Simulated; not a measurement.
# Cu4Sn2, r2SCAN: a self-consistent calculation at fixed positions

Program: an electronic-structure code (development build), plane waves with its own PAW datasets. The cell is a known structure type with other elements put in, then strained and with its atoms displaced. It was generated, and needn't be a real material.

## Input

Lengths are in Å, energies in eV and positions fractional. Keys for the starting density, mixing and convergence are left out.

```yaml
crystal:
  lattice:
    - [2.1442, 3.729802, 0.005504]
    - [-2.05367, 3.677535, -0.047701]
    - [0.064833, -0.029687, 5.122205]
  atoms:
    - { symbol: Cu, position: [0.312731, 0.34794, 0.247099] }
    - { symbol: Cu, position: [0.703853, 0.68735, 0.740618] }
    - { symbol: Cu, position: [0.957481, 0.029126, 0.965535] }
    - { symbol: Cu, position: [0.036816, 0.005217, 0.540647] }
    - { symbol: Sn, position: [0.297968, 0.331964, 0.70354] }
    - { symbol: Sn, position: [0.610192, 0.713591, 0.252566] }
kpoints:
  mp_grid: { grid: [5, 5, 4], shift: [0.5, 0.5, 0.0] }
magnetization:
  spin_polarized: false
scf:
  occupations: { method: fermi_dirac, width: 0.0589 }
  lower_state_search: "off"
hamiltonian:
  pseudopotentials: { kind: paw }
  xc: r2scan
basis:
  ecutwfc: 500
```

## Result

- Free energy: -38598.2662 eV per cell, -6433.0444 eV per atom (its zero depends on the PAW datasets)
- Energy extrapolated to zero smearing: -38598.2585 eV per cell
- Valence electrons: 104
- k-points at the start of the run: 51
- Spin: not polarised

Electrons near each atom are the smooth valence density's integral over a sphere (radii in Å: Cu 1.40, Sn 1.40). The spheres may overlap, only waves up to 11 Å⁻¹ are summed, and the values aren't ionic charges.

| Atom | Electrons |
|---|---|
| Cu 1 | 19.15 |
| Cu 2 | 19.31 |
| Cu 3 | 18.82 |
| Cu 4 | 19.14 |
| Sn 5 | 12.85 |
| Sn 6 | 12.70 |

Long-wave Fourier components of the smooth valence density, as its integral over the cell times exp(-iG·r), in electrons:

| h k l | d, Å | Re | Im |
|---|---|---|---|
| 0 0 1 | 5.121 | -3.96 | 7.53 |
| 1 1 0 | 3.703 | -0.49 | -0.98 |
| 1 0 0 | 3.690 | 9.87 | -1.92 |
| 0 1 0 | 3.612 | 9.27 | -0.72 |
| 1 1 -1 | 3.018 | -6.44 | 2.61 |
| 1 0 1 | 3.018 | -13.8 | 20.3 |
| 0 1 -1 | 2.991 | 11.2 | -8.85 |
| 1 1 1 | 2.983 | 12.0 | 5.54 |
| 1 0 -1 | 2.971 | 15.7 | -3.94 |
| 0 1 1 | 2.914 | -8.71 | 6.34 |
| 0 0 2 | 2.560 | -15.8 | -6.64 |
| 2 1 0 | 2.151 | 54.0 | -1.60 |
| 1 0 2 | 2.120 | 29.4 | 1.46 |
| 1 1 -2 | 2.118 | 42.0 | -5.54 |

This state isn't known to be the ground state.
